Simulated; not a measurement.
# Cr4Ca4, r2SCAN: a self-consistent calculation at fixed positions

Program: an electronic-structure code (development build), plane waves with its own PAW datasets. The cell is a known structure type with other elements put in, then strained and with its atoms displaced. It was generated, and needn't be a real material.

## Input

Lengths are in Å, energies in eV and positions fractional. Keys for the starting density, mixing and convergence are left out.

```yaml
crystal:
  lattice:
    - [6.581268, -0.007211, 0.051642]
    - [-0.006654, 6.017034, -0.051564]
    - [0.028933, -0.031311, 3.658933]
  atoms:
    - { symbol: Cr, position: [0.185567, 0.017204, 0.292193] }
    - { symbol: Cr, position: [0.822371, 0.986324, 0.73522] }
    - { symbol: Cr, position: [0.69243, 0.529869, 0.724287] }
    - { symbol: Cr, position: [0.322033, 0.499286, 0.272665] }
    - { symbol: Ca, position: [0.571171, 0.205215, 0.276493] }
    - { symbol: Ca, position: [0.397394, 0.796596, 0.757871] }
    - { symbol: Ca, position: [0.081038, 0.305779, 0.745565] }
    - { symbol: Ca, position: [0.946942, 0.701624, 0.278489] }
kpoints:
  mp_grid: { grid: [3, 3, 5], shift: [0.0, 0.5, 0.5] }
magnetization:
  spin_polarized: false
scf:
  occupations: { method: fermi_dirac, width: 0.0253 }
  lower_state_search: "off"
hamiltonian:
  pseudopotentials: { kind: paw }
  xc: r2scan
basis:
  ecutwfc: 500
```

## Result

- Free energy: -20799.3307 eV per cell, -2599.9163 eV per atom (its zero depends on the PAW datasets)
- Energy extrapolated to zero smearing: -20799.3128 eV per cell
- Valence electrons: 96
- k-points at the start of the run: 23
- Spin: not polarised

Electrons near each atom are the smooth valence density's integral over a sphere (radii in Å: Cr 1.40, Ca 1.40). The spheres may overlap, only waves up to 11 Å⁻¹ are summed, and the values aren't ionic charges.

| Atom | Electrons |
|---|---|
| Cr 1 | 13.41 |
| Cr 2 | 13.27 |
| Cr 3 | 13.27 |
| Cr 4 | 13.40 |
| Ca 5 | 8.89 |
| Ca 6 | 8.98 |
| Ca 7 | 8.98 |
| Ca 8 | 9.03 |

Long-wave Fourier components of the smooth valence density, as its integral over the cell times exp(-iG·r), in electrons:

| h k l | d, Å | Re | Im |
|---|---|---|---|
| 1 0 0 | 6.581 | 1.57 | -2.67 |
| 0 1 0 | 6.016 | -0.56 | 2.13 |
| 1 -1 0 | 4.445 | 13.3 | -0.87 |
| 1 1 0 | 4.436 | 8.34 | 0.23 |
| 0 0 1 | 3.658 | -9.10 | 0.45 |
| 2 0 0 | 3.290 | -13.2 | 1.59 |
| 1 0 1 | 3.219 | -25.1 | 2.04 |
| 1 0 -1 | 3.176 | 23.4 | -1.12 |
| 0 1 -1 | 3.150 | 3.51 | -0.01 |
| 0 1 1 | 3.102 | -4.16 | 0.58 |
| 0 2 0 | 3.008 | 17.9 | -3.20 |
| 2 -1 0 | 2.889 | 16.4 | 1.70 |
| 2 1 0 | 2.884 | -17.1 | -1.24 |
| 1 -1 1 | 2.857 | -20.1 | 4.05 |

This state isn't known to be the ground state.
